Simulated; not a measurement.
# Ir9Y3, PBE: a self-consistent calculation at fixed positions

Program: an electronic-structure code (development build), plane waves with its own PAW datasets. The cell is a known structure type with other elements put in, then strained and with its atoms displaced. It was generated, and needn't be a real material.

## Input

Lengths are in Å, energies in eV and positions fractional. Keys for the starting density, mixing and convergence are left out.

```yaml
crystal:
  lattice:
    - [5.183474, 0.002795, 0.008649]
    - [-2.589316, 4.575214, -0.121752]
    - [0.012547, -3.273059, 8.511715]
  atoms:
    - { symbol: Ir, position: [0.565251, 0.665982, 0.257883] }
    - { symbol: Ir, position: [0.58404, 0.168927, 0.2494] }
    - { symbol: Ir, position: [0.074441, 0.653238, 0.250864] }
    - { symbol: Ir, position: [0.404033, 0.339087, 0.756562] }
    - { symbol: Ir, position: [0.92334, 0.34381, 0.749154] }
    - { symbol: Ir, position: [0.407199, 0.819031, 0.753654] }
    - { symbol: Ir, position: [0.320126, 0.653201, 0.002952] }
    - { symbol: Ir, position: [0.660039, 0.337836, 0.999925] }
    - { symbol: "Y", position: [0.018139, 0.001755, 0.992562] }
    - { symbol: Ir, position: [0.488109, 0.980747, 0.495735] }
    - { symbol: "Y", position: [0.134171, 0.278689, 0.414818] }
    - { symbol: "Y", position: [0.879214, 0.7348, 0.591175] }
kpoints:
  mp_grid: { grid: [4, 4, 2], shift: [0.5, 0.5, 0.0] }
magnetization:
  spin_polarized: false
scf:
  occupations: { method: fermi_dirac }
  lower_state_search: "off"
hamiltonian:
  pseudopotentials: { kind: paw }
  xc: pbe
basis:
  ecutwfc: 420
```

## Result

- Free energy: -118969.3820 eV per cell, -9914.1152 eV per atom (its zero depends on the PAW datasets)
- Energy extrapolated to zero smearing: -118969.1972 eV per cell
- Valence electrons: 186
- k-points at the start of the run: 16
- Spin: not polarised

Electrons near each atom are the smooth valence density's integral over a sphere (radii in Å: Ir 1.40, Y 1.40). The spheres may overlap, only waves up to 11 Å⁻¹ are summed, and the values aren't ionic charges.

| Atom | Electrons |
|---|---|
| Ir 1 | 16.44 |
| Ir 2 | 16.29 |
| Ir 3 | 16.41 |
| Ir 4 | 16.41 |
| Ir 5 | 16.38 |
| Ir 6 | 16.33 |
| Ir 7 | 16.36 |
| Ir 8 | 16.26 |
| Y 9 | 8.95 |
| Ir 10 | 16.33 |
| Y 11 | 9.09 |
| Y 12 | 9.10 |

Long-wave Fourier components of the smooth valence density, as its integral over the cell times exp(-iG·r), in electrons:

| h k l | d, Å | Re | Im |
|---|---|---|---|
| 0 0 1 | 8.425 | 9.00 | 0.07 |
| 0 1 -1 | 4.540 | -31.4 | -2.23 |
| 1 0 0 | 4.424 | -29.6 | -5.76 |
| 1 -1 0 | 4.415 | -31.6 | 2.24 |
| 1 -1 1 | 4.284 | -6.40 | 0.21 |
| 1 0 -1 | 4.280 | -9.79 | -3.56 |
| 0 1 0 | 4.229 | -12.1 | 1.66 |
| 0 0 2 | 4.213 | -24.5 | 3.47 |
| 0 1 -2 | 3.799 | 8.42 | 0.04 |
| 1 0 1 | 3.633 | 6.78 | 1.64 |
| 1 -1 -1 | 3.621 | 6.28 | -4.40 |
| 1 -1 2 | 3.413 | -1.42 | -1.14 |
| 1 0 -2 | 3.405 | -1.76 | 2.08 |
| 0 1 1 | 3.306 | -4.08 | -2.87 |

This state isn't known to be the ground state.
